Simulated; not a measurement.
# MnPt3, a composed functional: a self-consistent calculation at fixed positions

Program: an electronic-structure code (development build), plane waves with its own PAW datasets. The cell is strained, with displaced atoms. It was generated, and needn't be a real material.

## Input

Lengths are in Å, energies in eV and positions fractional. Keys for the starting density, mixing and convergence are left out.

```yaml
crystal:
  lattice:
    - [3.887458, 0.002764, -0.001979]
    - [0.002764, 3.894276, -0.001025]
    - [-0.001979, -0.001025, 3.887074]
  atoms:
    - { symbol: Mn, position: [0.006996, 0.001312, 0.969062] }
    - { symbol: Pt, position: [0.00834, 0.431743, 0.52057] }
    - { symbol: Pt, position: [0.459103, 0.955176, 0.464397] }
    - { symbol: Pt, position: [0.484225, 0.486515, 0.984099] }
kpoints:
  mp_grid: { grid: [5, 5, 5], shift: [0.5, 0.5, 0.5] }
magnetization:
  spin_polarized: false
scf:
  occupations: { method: fermi_dirac }
  lower_state_search: "off"
hamiltonian:
  pseudopotentials: { kind: paw }
  xc: { exchange: { slater: 0.86, rpw86: 0.14 }, correlation: pbe }
basis:
  ecutwfc: 420
```

## Result

- Free energy: -40479.0534 eV per cell, -10119.7633 eV per atom (its zero depends on the PAW datasets)
- Energy extrapolated to zero smearing: -40478.9252 eV per cell
- Valence electrons: 69
- k-points at the start of the run: 63
- Spin: not polarised

Electrons near each atom are the smooth valence density's integral over a sphere (radii in Å: Mn 1.40, Pt 1.40). The spheres may overlap, only waves up to 11 Å⁻¹ are summed, and the values aren't ionic charges.

| Atom | Electrons |
|---|---|
| Mn 1 | 14.66 |
| Pt 2 | 17.15 |
| Pt 3 | 17.12 |
| Pt 4 | 17.10 |

Long-wave Fourier components of the smooth valence density, as its integral over the cell times exp(-iG·r), in electrons:

| h k l | d, Å | Re | Im |
|---|---|---|---|
| 0 1 0 | 3.894 | -0.54 | -3.03 |
| 1 0 0 | 3.888 | -0.80 | -5.85 |
| 0 0 1 | 3.887 | -1.11 | 2.39 |
| 1 1 0 | 2.753 | 1.81 | -7.45 |
| 0 1 -1 | 2.752 | -1.83 | 2.85 |
| 0 1 1 | 2.750 | 0.67 | -1.88 |
| 1 0 -1 | 2.750 | -0.37 | -2.75 |
| 1 -1 0 | 2.749 | 1.01 | 4.62 |
| 1 0 1 | 2.747 | -0.99 | 5.87 |
| 1 1 -1 | 2.248 | 29.5 | 4.65 |
| 1 1 1 | 2.246 | 28.4 | 10.4 |
| 1 -1 -1 | 2.245 | 30.1 | -7.02 |
| 1 -1 1 | 2.244 | 29.4 | -0.68 |
| 0 2 0 | 1.947 | 22.2 | 8.67 |

This state isn't known to be the ground state.
